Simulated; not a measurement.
# LuN, a composed functional: a self-consistent calculation at fixed positions

Program: an electronic-structure code (development build), plane waves with its own PAW datasets. The cell matches entry 9008670 of the Crystallography Open Database, at 0.989 times its volume per atom.

## Input

Lengths are in Å, energies in eV and positions fractional. Keys for the starting density, mixing and convergence are left out.

```yaml
crystal:
  lattice:
    - [0.0, 2.373922, 2.373922]
    - [2.373922, 0.0, 2.373922]
    - [2.373922, 2.373922, 0.0]
  atoms:
    - { symbol: Lu, position: [0.0, 0.0, 0.0] }
    - { symbol: "N", position: [0.5, 0.5, 0.5] }
kpoints:
  mp_grid: { grid: [4, 4, 4], shift: [0, 0, 0] }
magnetization:
  spin_polarized: false
scf:
  occupations: { method: cold, width: 0.105 }
hamiltonian:
  pseudopotentials: { kind: paw }
  xc: { preset: r2scan0, exx: 0.188 }
basis:
  ecutwfc: 500
```

## Result

The hybrid ran on the mesh above. Its free energy and density were then corrected to a 7×7×7 mesh, by adding the change that an r2SCAN run showed between the two meshes.

- Free energy: -15128.9261 eV per cell, -7564.4631 eV per atom (its zero depends on the PAW datasets)
- Valence electrons: 30
- k-points at the start of the run: 8
- Spin: not polarised

Electrons near each atom are the smooth valence density's integral over a sphere (radii in Å: Lu 1.40, N 1.02). The spheres may overlap, only waves up to 11 Å⁻¹ are summed, and the values aren't ionic charges.

| Atom | Electrons |
|---|---|
| Lu 1 | 23.11 |
| N 2 | 4.96 |

Long-wave Fourier components of the smooth valence density, as its integral over the cell times exp(-iG·r), in electrons:

| h k l | d, Å | Re | Im |
|---|---|---|---|
| 0 0 1 | 2.741 | 13.0 | 0.00 |
| 0 1 0 | 2.741 | 13.0 | 0.00 |
| 1 0 0 | 2.741 | 13.0 | 0.00 |
| 1 1 1 | 2.741 | 13.0 | 0.00 |
| 0 1 1 | 2.374 | 17.5 | 0.00 |
| 1 0 1 | 2.374 | 17.5 | 0.00 |
| 1 1 0 | 2.374 | 17.5 | 0.00 |
| 1 2 1 | 1.679 | 11.5 | 0.00 |
| 2 1 1 | 1.679 | 11.5 | 0.00 |
| 0 1 -1 | 1.679 | 11.5 | 0.00 |
| 1 0 -1 | 1.679 | 11.5 | 0.00 |
| 1 1 2 | 1.679 | 11.5 | 0.00 |
| 1 -1 0 | 1.679 | 11.5 | 0.00 |
| 0 1 2 | 1.431 | 7.09 | 0.00 |

This state isn't known to be the ground state.
